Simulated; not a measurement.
# La2Cu4, r2SCAN with spin-orbit coupling: a self-consistent calculation at fixed positions

Program: an electronic-structure code (development build), plane waves with its own PAW datasets. The cell is strained, with displaced atoms. It was generated, and needn't be a real material.

## Input

Lengths are in Å, energies in eV and positions fractional. Keys for the starting density, mixing and convergence are left out.

```yaml
crystal:
  lattice:
    - [2.112429, 3.67312, -0.016678]
    - [-2.067113, 3.646956, -0.018636]
    - [0.003442, -0.03584, 7.307707]
  atoms:
    - { symbol: La, position: [0.006876, 0.003515, 0.998957] }
    - { symbol: La, position: [0.996418, 0.010456, 0.498593] }
    - { symbol: Cu, position: [0.336522, 0.323377, 0.252168] }
    - { symbol: Cu, position: [0.331647, 0.34561, 0.753549] }
    - { symbol: Cu, position: [0.665448, 0.677657, 0.253226] }
    - { symbol: Cu, position: [0.664385, 0.672292, 0.749292] }
kpoints:
  mp_grid: { grid: [5, 5, 3], shift: [0.0, 0.5, 0.5] }
magnetization:
  noncollinear: true
  spin_orbit: true
scf:
  occupations: { method: fermi_dirac }
hamiltonian:
  pseudopotentials: { kind: paw_fr }
  xc: r2scan
basis:
  ecutwfc: 500
```

## Result

- Free energy: -39020.4086 eV per cell, -6503.4014 eV per atom (its zero depends on the PAW datasets)
- Energy extrapolated to zero smearing: -39020.3431 eV per cell
- Valence electrons: 98
- k-points at the start of the run: 38
- Spin: spinor wavefunctions, with every site's spin moment under 0.01 μB

Electrons near each atom are the smooth valence density's integral over a sphere (radii in Å: La 1.40, Cu 1.40). The spheres may overlap, only waves up to 11 Å⁻¹ are summed, and the values aren't ionic charges.

| Atom | Electrons |
|---|---|
| La 1 | 8.31 |
| La 2 | 8.31 |
| Cu 3 | 18.81 |
| Cu 4 | 18.80 |
| Cu 5 | 18.81 |
| Cu 6 | 18.80 |

Long-wave Fourier components of the smooth valence density, as its integral over the cell times exp(-iG·r), in electrons:

| h k l | d, Å | Re | Im |
|---|---|---|---|
| 0 0 1 | 7.307 | -0.29 | -0.02 |
| 1 1 0 | 3.660 | -21.7 | 0.24 |
| 0 0 2 | 3.654 | -52.5 | 1.81 |
| 1 0 0 | 3.649 | -21.3 | -0.21 |
| 0 1 0 | 3.610 | -19.6 | 0.50 |
| 1 1 -1 | 3.285 | 0.64 | -1.61 |
| 1 0 -1 | 3.270 | -0.16 | -1.05 |
| 1 1 1 | 3.260 | -0.32 | 2.29 |
| 1 0 1 | 3.259 | 0.41 | -0.43 |
| 0 1 -1 | 3.244 | 0.92 | 2.06 |
| 0 1 1 | 3.229 | -0.77 | -2.52 |
| 1 1 -2 | 2.598 | 34.3 | -0.41 |
| 1 0 -2 | 2.587 | 32.9 | 0.63 |
| 1 0 2 | 2.577 | 33.7 | -0.59 |

This state isn't known to be the ground state.
